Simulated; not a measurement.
# Se2Rh2, PBE with spin-orbit coupling: a self-consistent calculation at fixed positions

Program: an electronic-structure code (development build), plane waves with its own PAW datasets. The cell is strained, with displaced atoms. It was generated, and needn't be a real material.

## Input

Lengths are in Å, energies in eV and positions fractional. Keys for the starting density, mixing and convergence are left out.

```yaml
crystal:
  lattice:
    - [1.835666, 3.191681, 0.001604]
    - [-1.84289, 3.195851, 0.001613]
    - [-1.3e-05, 0.002814, 5.589026]
  atoms:
    - { symbol: Se, position: [0.290607, 0.438443, 0.183755] }
    - { symbol: Se, position: [0.719266, 0.703025, 0.76999] }
    - { symbol: Rh, position: [0.986702, 0.013486, 0.036545], spin: 1, spin_axis: [0.0, 0.0005, 1.0] }
    - { symbol: Rh, position: [0.994127, 0.962263, 0.494117], spin: 1, spin_axis: [0.0, 0.0005, 1.0] }
kpoints:
  mp_grid: { grid: [6, 6, 3], shift: [0.0, 0.5, 0.5] }
magnetization:
  noncollinear: true
  spin_orbit: true
scf:
  occupations: { method: fermi_dirac }
hamiltonian:
  pseudopotentials: { kind: paw_fr }
  xc: pbe
basis:
  ecutwfc: 420
```

## Result

- Free energy: -23746.1304 eV per cell, -5936.5326 eV per atom (its zero depends on the PAW datasets)
- Energy extrapolated to zero smearing: -23746.0751 eV per cell
- Valence electrons: 66
- k-points at the start of the run: 108
- Spin: spinor wavefunctions, with every site's spin moment under 0.01 μB

Electrons near each atom are the smooth valence density's integral over a sphere (radii in Å: Se 1.40, Rh 1.40). The spheres may overlap, only waves up to 11 Å⁻¹ are summed, and the values aren't ionic charges.

| Atom | Electrons |
|---|---|
| Se 1 | 16.01 |
| Se 2 | 15.34 |
| Rh 3 | 17.13 |
| Rh 4 | 16.36 |

Long-wave Fourier components of the smooth valence density, as its integral over the cell times exp(-iG·r), in electrons:

| h k l | d, Å | Re | Im |
|---|---|---|---|
| 0 0 1 | 5.589 | 7.00 | -2.80 |
| 1 1 0 | 3.194 | 10.7 | 8.98 |
| 0 1 0 | 3.191 | 8.47 | 8.31 |
| 1 0 0 | 3.185 | 17.4 | 1.50 |
| 0 0 2 | 2.795 | 2.16 | -8.84 |
| 1 1 1 | 2.774 | 12.7 | -9.65 |
| 1 1 -1 | 2.772 | -15.7 | 11.2 |
| 0 1 1 | 2.772 | -17.6 | -0.42 |
| 0 1 -1 | 2.770 | 9.18 | -6.59 |
| 1 0 1 | 2.768 | -20.4 | -4.57 |
| 1 0 -1 | 2.766 | 17.3 | -0.06 |
| 1 1 2 | 2.104 | 27.9 | -3.41 |
| 0 1 2 | 2.103 | 16.2 | -1.97 |
| 1 1 -2 | 2.102 | 14.2 | 4.00 |

This state isn't known to be the ground state.
